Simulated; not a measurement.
# Cr4S8Cd2, a composed functional: a self-consistent calculation at fixed positions

Program: an electronic-structure code (development build), plane waves with its own PAW datasets. The cell is strained, with displaced atoms. It was generated, and needn't be a real material.

## Input

Lengths are in Å, energies in eV and positions fractional. Keys for the starting density, mixing and convergence are left out.

```yaml
crystal:
  lattice:
    - [-0.014515, 5.241263, 5.189629]
    - [5.127665, 0.011279, 5.163835]
    - [5.075808, 5.163611, 0.063137]
  atoms:
    - { symbol: Cr, position: [0.627473, 0.621813, 0.607262] }
    - { symbol: Cr, position: [0.141845, 0.61521, 0.627408] }
    - { symbol: Cr, position: [0.620129, 0.651362, 0.118585] }
    - { symbol: Cr, position: [0.615014, 0.142146, 0.627544] }
    - { symbol: S, position: [0.398055, 0.390514, 0.399618] }
    - { symbol: S, position: [0.42029, 0.841651, 0.852542] }
    - { symbol: S, position: [0.375217, 0.408138, 0.853665] }
    - { symbol: S, position: [0.852239, 0.443537, 0.851344] }
    - { symbol: S, position: [0.844578, 0.361455, 0.394397] }
    - { symbol: S, position: [0.84895, 0.853486, 0.879309] }
    - { symbol: S, position: [0.393442, 0.829986, 0.381432] }
    - { symbol: S, position: [0.843431, 0.868251, 0.42464] }
    - { symbol: Cd, position: [0.987872, 0.010284, 0.993337] }
    - { symbol: Cd, position: [0.256849, 0.223263, 0.271175] }
kpoints:
  mp_grid: { grid: [3, 3, 3], shift: [0.0, 0.0, 0.0] }
magnetization:
  spin_polarized: false
scf:
  occupations: { method: fermi_dirac }
  lower_state_search: "off"
hamiltonian:
  pseudopotentials: { kind: paw }
  xc: { exchange: r2scan, correlation: pbe }
basis:
  ecutwfc: 500
```

## Result

- Free energy: -37317.2743 eV per cell, -2665.5196 eV per atom (its zero depends on the PAW datasets)
- Energy extrapolated to zero smearing: -37316.9815 eV per cell
- Valence electrons: 144
- k-points at the start of the run: 14
- Spin: not polarised

Electrons near each atom are the smooth valence density's integral over a sphere (radii in Å: Cr 1.40, S 1.32, Cd 1.40). The spheres may overlap, only waves up to 11 Å⁻¹ are summed, and the values aren't ionic charges.

| Atom | Electrons |
|---|---|
| Cr 1 | 13.36 |
| Cr 2 | 13.29 |
| Cr 3 | 13.46 |
| Cr 4 | 13.29 |
| S 5 | 5.48 |
| S 6 | 5.40 |
| S 7 | 5.45 |
| S 8 | 5.43 |
| S 9 | 5.45 |
| S 10 | 5.50 |
| S 11 | 5.60 |
| S 12 | 5.40 |
| Cd 13 | 18.73 |
| Cd 14 | 18.85 |

Long-wave Fourier components of the smooth valence density, as its integral over the cell times exp(-iG·r), in electrons:

| h k l | d, Å | Re | Im |
|---|---|---|---|
| 1 0 0 | 5.991 | -6.47 | 3.85 |
| 1 1 1 | 5.969 | -6.03 | 0.69 |
| 0 1 0 | 5.952 | -1.27 | 3.25 |
| 0 0 1 | 5.873 | -5.75 | 3.89 |
| 1 0 1 | 5.196 | 2.33 | 4.57 |
| 1 1 0 | 5.144 | -0.38 | -1.98 |
| 0 1 1 | 5.109 | 2.59 | -1.03 |
| 2 1 1 | 3.688 | 31.3 | 1.33 |
| 1 -1 0 | 3.667 | 30.8 | 2.56 |
| 1 2 1 | 3.639 | 30.8 | 1.37 |
| 0 1 -1 | 3.625 | 30.3 | 8.30 |
| 1 1 2 | 3.619 | 30.7 | -0.80 |
| 1 0 -1 | 3.611 | 30.6 | 1.96 |
| 2 0 1 | 3.150 | 29.5 | 26.9 |

This state isn't known to be the ground state.
